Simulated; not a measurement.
# Co2F3O, a composed functional: a self-consistent calculation at fixed positions

Program: an electronic-structure code (development build), plane waves with its own PAW datasets. The cell is a crystal's, with a point defect. It was generated, and needn't be a real material.

## Input

Lengths are in Å, energies in eV and positions fractional. Keys for the starting density, mixing and convergence are left out.

```yaml
crystal:
  lattice:
    - [4.718555, -0.057652, 0.027421]
    - [-0.057652, 4.712062, -0.058639]
    - [0.018582, -0.039739, 3.076535]
  atoms:
    - { symbol: Co, position: [0.008178, 0.018335, 0.001385] }
    - { symbol: Co, position: [0.522721, 0.50787, 0.52302] }
    - { symbol: F, position: [0.312978, 0.305992, 0.985932] }
    - { symbol: F, position: [0.205452, 0.799994, 0.505486] }
    - { symbol: F, position: [0.709661, 0.690948, 0.980158] }
    - { symbol: O, position: [0.795684, 0.191692, 0.516242] }
kpoints:
  mp_grid: { grid: [2, 2, 4], shift: [0, 0, 0] }
magnetization:
  spin_polarized: false
scf:
  occupations: { method: fermi_dirac }
hamiltonian:
  pseudopotentials: { kind: paw }
  xc:
    exchange: pbe
    correlation: pbe
    exx: [{ coeff: 0.342, omega: 0.544 }, { coeff: 0.071 }]
basis:
  ecutwfc: 420
```

## Result

The hybrid ran on the mesh above. Its free energy and density were then corrected to a 4×4×6 mesh, by adding the change that a PBE run showed between the two meshes.

- Free energy: -13236.0194 eV per cell, -2206.0032 eV per atom (its zero depends on the PAW datasets)
- Valence electrons: 61
- k-points at the start of the run: 12
- Spin: not polarised

Electrons near each atom are the smooth valence density's integral over a sphere (radii in Å: Co 1.39, F 0.96, O 0.95). The spheres may overlap, only waves up to 11 Å⁻¹ are summed, and the values aren't ionic charges.

| Atom | Electrons |
|---|---|
| Co 1 | 16.55 |
| Co 2 | 16.74 |
| F 3 | 6.76 |
| F 4 | 6.75 |
| F 5 | 6.78 |
| O 6 | 5.61 |

Long-wave Fourier components of the smooth valence density, as its integral over the cell times exp(-iG·r), in electrons:

| h k l | d, Å | Re | Im |
|---|---|---|---|
| 1 0 0 | 4.717 | -0.61 | 0.76 |
| 0 1 0 | 4.710 | -0.66 | -0.08 |
| 1 -1 0 | 3.374 | 28.7 | -1.56 |
| 1 1 0 | 3.293 | 26.9 | -3.89 |
| 0 0 1 | 3.076 | 0.98 | 3.57 |
| 0 1 -1 | 2.605 | 16.3 | -1.03 |
| 1 0 1 | 2.590 | 16.4 | -2.95 |
| 1 0 -1 | 2.563 | 17.6 | 0.89 |
| 0 1 1 | 2.546 | 16.1 | -4.88 |
| 2 0 0 | 2.359 | 6.86 | -3.63 |
| 0 2 0 | 2.355 | 7.92 | -3.41 |
| 1 -1 1 | 2.303 | 15.9 | 3.38 |
| 1 1 -1 | 2.259 | -15.0 | -0.61 |
| 1 -1 -1 | 2.244 | 15.3 | -0.63 |

This state isn't known to be the ground state.
